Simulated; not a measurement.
# Si2Zr4, PBE: a self-consistent calculation at fixed positions

Program: an electronic-structure code (development build), plane waves with its own PAW datasets. The cell is strained, with displaced atoms. It was generated, and needn't be a real material.

## Input

Lengths are in Å, energies in eV and positions fractional. Keys for the starting density, mixing and convergence are left out.

```yaml
crystal:
  lattice:
    - [-0.003146, -0.036526, 5.538739]
    - [3.436959, -3.248017, 2.789816]
    - [3.30074, 3.108652, -2.79367]
  atoms:
    - { symbol: Si, position: [0.264192, 0.988069, 0.996281] }
    - { symbol: Si, position: [0.86394, 0.967896, 0.029603] }
    - { symbol: Zr, position: [0.677125, 0.504851, 0.77994] }
    - { symbol: Zr, position: [0.215637, 0.15865, 0.474474] }
    - { symbol: Zr, position: [0.294107, 0.470111, 0.127923] }
    - { symbol: Zr, position: [0.839739, 0.8059, 0.486347] }
kpoints:
  mp_grid: { grid: [4, 4, 4], shift: [0.0, 0.5, 0.5] }
magnetization:
  spin_polarized: false
scf:
  occupations: { method: fermi_dirac }
  lower_state_search: "off"
hamiltonian:
  pseudopotentials: { kind: paw }
  xc: pbe
basis:
  ecutwfc: 420
```

## Result

- Free energy: -18009.8708 eV per cell, -3001.6451 eV per atom (its zero depends on the PAW datasets)
- Energy extrapolated to zero smearing: -18009.7983 eV per cell
- Valence electrons: 56
- k-points at the start of the run: 32
- Spin: not polarised

Electrons near each atom are the smooth valence density's integral over a sphere (radii in Å: Si 1.40, Zr 1.40). The spheres may overlap, only waves up to 11 Å⁻¹ are summed, and the values aren't ionic charges.

| Atom | Electrons |
|---|---|
| Si 1 | 3.72 |
| Si 2 | 3.74 |
| Zr 3 | 10.05 |
| Zr 4 | 10.16 |
| Zr 5 | 10.23 |
| Zr 6 | 10.10 |

Long-wave Fourier components of the smooth valence density, as its integral over the cell times exp(-iG·r), in electrons:

| h k l | d, Å | Re | Im |
|---|---|---|---|
| 0 1 0 | 4.708 | -4.79 | 0.16 |
| 0 0 1 | 4.511 | -4.81 | -0.30 |
| 1 0 -1 | 4.281 | 6.24 | -0.81 |
| 1 1 0 | 4.274 | -5.68 | 1.13 |
| 1 1 -1 | 4.193 | -0.36 | -0.73 |
| 1 0 0 | 4.136 | 1.53 | -2.14 |
| 0 1 1 | 3.366 | -10.3 | -4.01 |
| 0 1 -1 | 3.158 | -7.20 | 1.61 |
| 2 1 -1 | 2.769 | 17.5 | -2.82 |
| 1 2 0 | 2.660 | -11.0 | -0.91 |
| 1 -1 -1 | 2.649 | -14.3 | 5.36 |
| 1 0 -2 | 2.591 | 11.2 | -5.67 |
| 1 2 -1 | 2.587 | 17.3 | -1.03 |
| 1 1 1 | 2.574 | 14.8 | 4.35 |

This state isn't known to be the ground state.
